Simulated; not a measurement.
# Ce2Te2, PBE: a self-consistent calculation at fixed positions

Program: an electronic-structure code (development build), plane waves with its own PAW datasets. The cell is strained, with displaced atoms. It was generated, and needn't be a real material.

## Input

Lengths are in Å, energies in eV and positions fractional. Keys for the starting density, mixing and convergence are left out.

```yaml
crystal:
  lattice:
    - [-3.223455, 0.023984, 3.105572]
    - [3.284755, 0.007919, 3.166872]
    - [-0.016065, 6.240168, 0.031904]
  atoms:
    - { symbol: Ce, position: [0.029513, 0.014801, 0.978228] }
    - { symbol: Ce, position: [0.555456, 0.439967, 0.514562] }
    - { symbol: Te, position: [0.960585, 0.035532, 0.513013] }
    - { symbol: Te, position: [0.531946, 0.509129, 0.030196] }
kpoints:
  mp_grid: { grid: [4, 4, 3], shift: [0.0, 0.0, 0.5] }
magnetization:
  spin_polarized: false
scf:
  occupations: { method: fermi_dirac }
  lower_state_search: "off"
hamiltonian:
  pseudopotentials: { kind: paw }
  xc: pbe
basis:
  ecutwfc: 420
```

## Result

- Free energy: -27115.4161 eV per cell, -6778.8540 eV per atom (its zero depends on the PAW datasets)
- Energy extrapolated to zero smearing: -27115.1528 eV per cell
- Valence electrons: 56
- k-points at the start of the run: 26
- Spin: not polarised

Electrons near each atom are the smooth valence density's integral over a sphere (radii in Å: Ce 1.40, Te 1.40). The spheres may overlap, only waves up to 11 Å⁻¹ are summed, and the values aren't ionic charges.

| Atom | Electrons |
|---|---|
| Ce 1 | 9.35 |
| Ce 2 | 9.47 |
| Te 3 | 14.39 |
| Te 4 | 14.26 |

Long-wave Fourier components of the smooth valence density, as its integral over the cell times exp(-iG·r), in electrons:

| h k l | d, Å | Re | Im |
|---|---|---|---|
| 0 0 1 | 6.240 | -0.26 | 0.67 |
| 0 1 0 | 4.560 | 0.20 | -5.63 |
| 1 0 0 | 4.473 | 0.18 | 6.72 |
| 0 1 1 | 3.688 | -9.20 | 8.09 |
| 0 1 -1 | 3.675 | -10.4 | 1.48 |
| 1 0 1 | 3.654 | -9.42 | -0.53 |
| 1 0 -1 | 3.617 | -9.72 | -6.89 |
| 1 -1 0 | 3.254 | 27.9 | -0.82 |
| 1 1 0 | 3.136 | 28.8 | -3.45 |
| 0 0 2 | 3.120 | 28.0 | -4.73 |
| 1 -1 1 | 2.891 | 1.59 | -3.08 |
| 1 -1 -1 | 2.879 | 2.11 | -2.76 |
| 1 1 1 | 2.813 | -0.97 | -3.63 |
| 1 1 -1 | 2.790 | -0.35 | -3.63 |

This state isn't known to be the ground state.
